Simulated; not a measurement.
# In2N4H2, r2SCAN: a self-consistent calculation at fixed positions

Program: an electronic-structure code (development build), plane waves with its own PAW datasets. The cell is a known structure type with other elements put in, at an estimated volume. It was generated, and needn't be a real material.

## Input

Lengths are in Å, energies in eV and positions fractional. Keys for the starting density, mixing and convergence are left out.

```yaml
crystal:
  lattice:
    - [1.835445, 3.179083, 0.0]
    - [-1.835445, 3.179083, 0.0]
    - [0.0, 0.0, 10.556854]
  atoms:
    - { symbol: In, position: [0.0, 0.0, 0.5] }
    - { symbol: In, position: [0.0, 0.0, 0.0] }
    - { symbol: "N", position: [0.6667, 0.6666, 0.3795] }
    - { symbol: "N", position: [0.3334, 0.3333, 0.8795] }
    - { symbol: "N", position: [0.6667, 0.6666, 0.1205] }
    - { symbol: "N", position: [0.3333, 0.3333, 0.6205] }
    - { symbol: H, position: [0.6667, 0.6666, 0.25] }
    - { symbol: H, position: [0.3334, 0.3333, 0.75] }
kpoints:
  mp_grid: { grid: [6, 6, 2], shift: [0.0, 0.0, 0.0] }
magnetization:
  spin_polarized: false
scf:
  occupations: { method: cold, width: 0.045 }
  lower_state_search: "off"
hamiltonian:
  pseudopotentials: { kind: paw }
  xc: r2scan
basis:
  ecutwfc: 500
```

## Result

- Free energy: -12785.1808 eV per cell, -1598.1476 eV per atom (its zero depends on the PAW datasets)
- Energy extrapolated to zero smearing: -12785.1812 eV per cell
- Valence electrons: 48
- k-points at the start of the run: 40
- Spin: not polarised

Electrons near each atom are the smooth valence density's integral over a sphere (radii in Å: In 1.40, N 1.02, H 0.66). The spheres may overlap, only waves up to 11 Å⁻¹ are summed, and the values aren't ionic charges.

| Atom | Electrons |
|---|---|
| In 1 | 11.18 |
| In 2 | 11.18 |
| N 3 | 4.49 |
| N 4 | 4.49 |
| N 5 | 4.49 |
| N 6 | 4.49 |
| H 7 | 0.64 |
| H 8 | 0.64 |

Long-wave Fourier components of the smooth valence density, as its integral over the cell times exp(-iG·r), in electrons:

| h k l | d, Å | Re | Im |
|---|---|---|---|
| 0 0 2 | 5.278 | 20.3 | 0.00 |
| 0 1 0 | 3.179 | 8.13 | 0.00 |
| 1 0 0 | 3.179 | 8.14 | 0.00 |
| 1 1 0 | 3.179 | 8.14 | 0.00 |
| 0 1 1 | 3.044 | 8.91 | 0.00 |
| 0 1 -1 | 3.044 | -8.91 | 0.00 |
| 1 0 1 | 3.044 | 8.91 | 0.00 |
| 1 0 -1 | 3.044 | -8.91 | 0.00 |
| 1 1 1 | 3.044 | -8.91 | 0.00 |
| 1 1 -1 | 3.044 | 8.91 | 0.00 |
| 0 1 2 | 2.723 | 13.9 | 0.00 |
| 0 1 -2 | 2.723 | 13.9 | 0.00 |
| 1 0 2 | 2.723 | 13.9 | 0.00 |
| 1 0 -2 | 2.723 | 13.9 | 0.00 |

This state isn't known to be the ground state.
